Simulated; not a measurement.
# CuCd2P2O8, a composed functional: a self-consistent calculation at fixed positions

Program: an electronic-structure code (development build), plane waves with its own PAW datasets. The cell is a slab in vacuum. It was generated, and needn't be a real material.

## Input

Lengths are in Å, energies in eV and positions fractional. Keys for the starting density, mixing and convergence are left out.

```yaml
crystal:
  lattice:
    - [5.081011, 0.0, 0.0]
    - [0.366783, -6.669798, 0.0]
    - [0.0, 0.0, 21.52895302]
  atoms:
    - { symbol: Cu, position: [0.039776, 0.024878, 0.39481716] }
    - { symbol: Cd, position: [0.415061, 0.421026, 0.47111442] }
    - { symbol: Cd, position: [0.040073, 0.844273, 0.57383722] }
    - { symbol: P, position: [0.536797, 0.857981, 0.47311341] }
    - { symbol: P, position: [0.971459, 0.326984, 0.56008602] }
    - { symbol: O, position: [0.010016, 0.436965, 0.49103807] }
    - { symbol: O, position: [0.492782, 0.827361, 0.54740212] }
    - { symbol: O, position: [0.615323, 0.2838, 0.56192308] }
    - { symbol: O, position: [0.883716, 0.924758, 0.47209876] }
    - { symbol: O, position: [0.350104, 0.041187, 0.45181297] }
    - { symbol: O, position: [0.067943, 0.15744, 0.58397174] }
    - { symbol: O, position: [0.447411, 0.71007, 0.43033704] }
    - { symbol: O, position: [0.996879, 0.533157, 0.60518285] }
kpoints:
  mp_grid: { grid: [4, 3, 1], shift: [0.0, 0.5, 0.0] }
magnetization:
  spin_polarized: false
scf:
  occupations: { method: fermi_dirac }
  lower_state_search: "off"
hamiltonian:
  pseudopotentials: { kind: paw }
  xc: { exchange: r2scan, correlation: pbe }
efield:
  axis: 3
  dipole_correction: true
basis:
  ecutwfc: 500
```

## Result

- Free energy: -29226.8371 eV per cell, -2248.2182 eV per atom (its zero depends on the PAW datasets)
- Energy extrapolated to zero smearing: -29226.7197 eV per cell
- Valence electrons: 117
- k-points at the start of the run: 7
- Spin: not polarised

Electrons near each atom are the smooth valence density's integral over a sphere (radii in Å: Cu 1.40, Cd 1.40, P 1.39, O 0.95). The spheres may overlap, only waves up to 11 Å⁻¹ are summed, and the values aren't ionic charges.

| Atom | Electrons |
|---|---|
| Cu 1 | 18.24 |
| Cd 2 | 18.63 |
| Cd 3 | 18.52 |
| P 4 | 8.61 |
| P 5 | 8.70 |
| O 6 | 5.77 |
| O 7 | 5.76 |
| O 8 | 5.53 |
| O 9 | 5.65 |
| O 10 | 5.87 |
| O 11 | 6.18 |
| O 12 | 6.02 |
| O 13 | 5.69 |

Long-wave Fourier components of the smooth valence density, as the integral over the cell of the density times exp(-iG·r), in electrons:

| h k l | d, Å | Re | Im |
|---|---|---|---|
| 0 0 1 | 21.529 | -106 | -0.17 |
| 0 0 2 | 10.764 | 75.2 | -0.06 |
| 0 0 3 | 7.176 | -36.3 | 0.55 |
| 0 1 0 | 6.670 | 15.1 | 3.61 |
| 0 1 1 | 6.371 | -14.7 | -10.7 |
| 0 1 -1 | 6.371 | -7.83 | 4.63 |
| 0 1 2 | 5.670 | 7.26 | 11.7 |
| 0 1 -2 | 5.670 | -4.58 | -9.14 |
| 0 0 4 | 5.382 | 0.86 | -0.53 |
| 1 0 0 | 5.073 | 20.1 | -17.4 |
| 1 0 1 | 4.938 | -18.3 | 21.8 |
| 1 0 -1 | 4.938 | -10.3 | 9.31 |
| 0 1 3 | 4.886 | 3.98 | -4.83 |
| 0 1 -3 | 4.886 | 17.8 | 7.45 |

This state isn't known to be the ground state.
